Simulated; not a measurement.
# Ni2Cr4O8, PBE +U: a self-consistent calculation at fixed positions

Program: an electronic-structure code (development build), plane waves with its own PAW datasets. The cell matches entry 2009227 of the Crystallography Open Database, at 1.022 times its volume per atom.

## Input

Lengths are in Å, energies in eV and positions fractional. Keys for the starting density, mixing and convergence are left out.

```yaml
crystal:
  lattice:
    - [-2.92623218, 2.92623218, 4.27114464]
    - [2.92623218, -2.92623218, 4.27114464]
    - [2.92623218, 2.92623218, -4.27114464]
  atoms:
    - { symbol: Ni, position: [0.625, 0.375, 0.25], spin: -2.0 }
    - { symbol: Ni, position: [0.375, 0.625, 0.75], spin: -2.0 }
    - { symbol: Cr, position: [0.0, 0.0, 0.0], spin: 3.0 }
    - { symbol: Cr, position: [0.0, 0.5, 0.0], spin: 3.0 }
    - { symbol: Cr, position: [0.5, 0.0, 0.5], spin: 3.0 }
    - { symbol: Cr, position: [0.0, 0.0, 0.5], spin: 3.0 }
    - { symbol: O, position: [0.2158, 0.2337, 0.9821], spin: 0.0 }
    - { symbol: O, position: [0.2337, 0.7516, 0.0179], spin: 0.0 }
    - { symbol: O, position: [0.7516, 0.2337, 0.5179], spin: 0.0 }
    - { symbol: O, position: [0.2337, 0.2158, 0.4821], spin: 0.0 }
    - { symbol: O, position: [0.7842, 0.7663, 0.0179], spin: 0.0 }
    - { symbol: O, position: [0.7663, 0.7842, 0.5179], spin: 0.0 }
    - { symbol: O, position: [0.2484, 0.7663, 0.4821], spin: 0.0 }
    - { symbol: O, position: [0.7663, 0.2484, 0.9821], spin: 0.0 }
kpoints:
  mp_grid: { grid: [4, 4, 4], shift: [0.0, 0.0, 0.0] }
magnetization:
  spin_polarized: true
scf:
  occupations: { method: cold, width: 0.0303 }
hamiltonian:
  pseudopotentials: { kind: paw }
  xc: pbe
  hubbard:
    projectors: all-electron-ortho-atomic
    sites: [{ species: Cr, l: d, u_eff: 5.2 }]
basis:
  ecutwfc: 420
```

## Result

- Free energy: -29720.5596 eV per cell, -2122.8971 eV per atom (its zero depends on the PAW datasets)
- Energy extrapolated to zero smearing: -29720.5596 eV per cell
- Valence electrons: 140
- k-points at the start of the run: 36 (the crystal's symmetry wasn't imposed)
- Spin: collinear
- Total spin moment of the cell: about 8.0 μB

Electrons near each atom are the smooth valence density's integral over a sphere (radii in Å: Ni 1.38, Cr 1.40, O 0.95). The spheres may overlap, only waves up to 11 Å⁻¹ are summed, and the values aren't ionic charges. The spin moments are the program's own, from other spheres that don't overlap.

| Atom | Electrons | Spin moment, μB |
|---|---|---|
| Ni 1 | 17.65 | -1.50 |
| Ni 2 | 17.65 | -1.50 |
| Cr 3 | 13.99 | 2.52 |
| Cr 4 | 13.99 | 2.51 |
| Cr 5 | 13.99 | 2.52 |
| Cr 6 | 13.99 | 2.51 |
| O 7 | 5.76 | -0.13 |
| O 8 | 5.77 | -0.11 |
| O 9 | 5.76 | -0.13 |
| O 10 | 5.76 | -0.14 |
| O 11 | 5.76 | -0.13 |
| O 12 | 5.77 | -0.11 |
| O 13 | 5.76 | -0.13 |
| O 14 | 5.76 | -0.14 |

Long-wave Fourier components of the smooth valence density, as its integral over the cell times exp(-iG·r), in electrons:

| h k l | d, Å | Re | Im |
|---|---|---|---|
| 0 1 0 | 4.828 | 5.46 | -0.01 |
| 0 1 -1 | 4.828 | -5.44 | 0.00 |
| 1 0 0 | 4.828 | 5.44 | 0.00 |
| 1 0 -1 | 4.828 | 5.46 | 0.01 |
| 0 2 -1 | 2.972 | -27.6 | -0.04 |
| 1 1 0 | 2.972 | 27.6 | 0.04 |
| 1 1 -2 | 2.972 | -27.6 | 0.04 |
| 2 0 -1 | 2.972 | 27.6 | -0.04 |
| 1 -1 1 | 2.926 | -27.0 | 0.00 |
| 1 -1 -1 | 2.926 | 27.0 | -0.07 |
| 1 2 -1 | 2.561 | 31.1 | 0.05 |
| 1 2 -2 | 2.561 | 31.0 | 0.00 |
| 2 1 -2 | 2.561 | 31.1 | -0.05 |
| 2 1 -1 | 2.561 | -31.0 | 0.00 |

This state isn't known to be the ground state.
